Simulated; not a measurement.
# Sb2Ir, PBE: a self-consistent calculation at fixed positions

Program: an electronic-structure code (development build), plane waves with its own PAW datasets. The cell is a known structure type with other elements put in, then strained and with its atoms displaced. It was generated, and needn't be a real material.

## Input

Lengths are in Å, energies in eV and positions fractional. Keys for the starting density, mixing and convergence are left out.

```yaml
crystal:
  lattice:
    - [1.893467, 3.27594, 0.002452]
    - [-1.893893, 3.276185, 0.002141]
    - [0.000427, 0.003635, 5.193149]
  atoms:
    - { symbol: Sb, position: [0.33006, 0.36508, 0.756646] }
    - { symbol: Sb, position: [0.721823, 0.595628, 0.263395] }
    - { symbol: Ir, position: [0.03513, 0.942118, 0.007528] }
kpoints:
  mp_grid: { grid: [6, 6, 4], shift: [0.5, 0.5, 0.5] }
magnetization:
  spin_polarized: false
scf:
  occupations: { method: fermi_dirac }
  lower_state_search: "off"
hamiltonian:
  pseudopotentials: { kind: paw }
  xc: pbe
basis:
  ecutwfc: 420
```

## Result

- Free energy: -24903.4684 eV per cell, -8301.1561 eV per atom (its zero depends on the PAW datasets)
- Energy extrapolated to zero smearing: -24903.4451 eV per cell
- Valence electrons: 47
- k-points at the start of the run: 72
- Spin: not polarised

Electrons near each atom are the smooth valence density's integral over a sphere (radii in Å: Sb 1.40, Ir 1.40). The spheres may overlap, only waves up to 11 Å⁻¹ are summed, and the values aren't ionic charges.

| Atom | Electrons |
|---|---|
| Sb 1 | 13.41 |
| Sb 2 | 13.31 |
| Ir 3 | 16.55 |

Long-wave Fourier components of the smooth valence density, as the integral over the cell of the density times exp(-iG·r), in electrons:

| h k l | d, Å | Re | Im |
|---|---|---|---|
| 0 0 1 | 5.193 | 13.6 | -0.63 |
| 0 1 0 | 3.279 | -3.91 | 2.16 |
| 1 0 0 | 3.279 | 4.37 | -1.36 |
| 1 1 0 | 3.276 | 3.66 | 1.85 |
| 1 0 1 | 2.773 | 24.2 | -5.97 |
| 0 1 1 | 2.773 | 19.9 | 3.59 |
| 1 1 1 | 2.772 | -5.96 | 2.47 |
| 0 1 -1 | 2.772 | -2.07 | 1.73 |
| 1 0 -1 | 2.771 | -6.33 | -0.06 |
| 1 1 -1 | 2.769 | 24.4 | 2.13 |
| 0 0 2 | 2.597 | -6.94 | 1.15 |
| 1 0 2 | 2.036 | 8.94 | -2.80 |
| 1 1 2 | 2.036 | 10.7 | -0.50 |
| 0 1 2 | 2.036 | 14.2 | 1.50 |

This state isn't known to be the ground state.
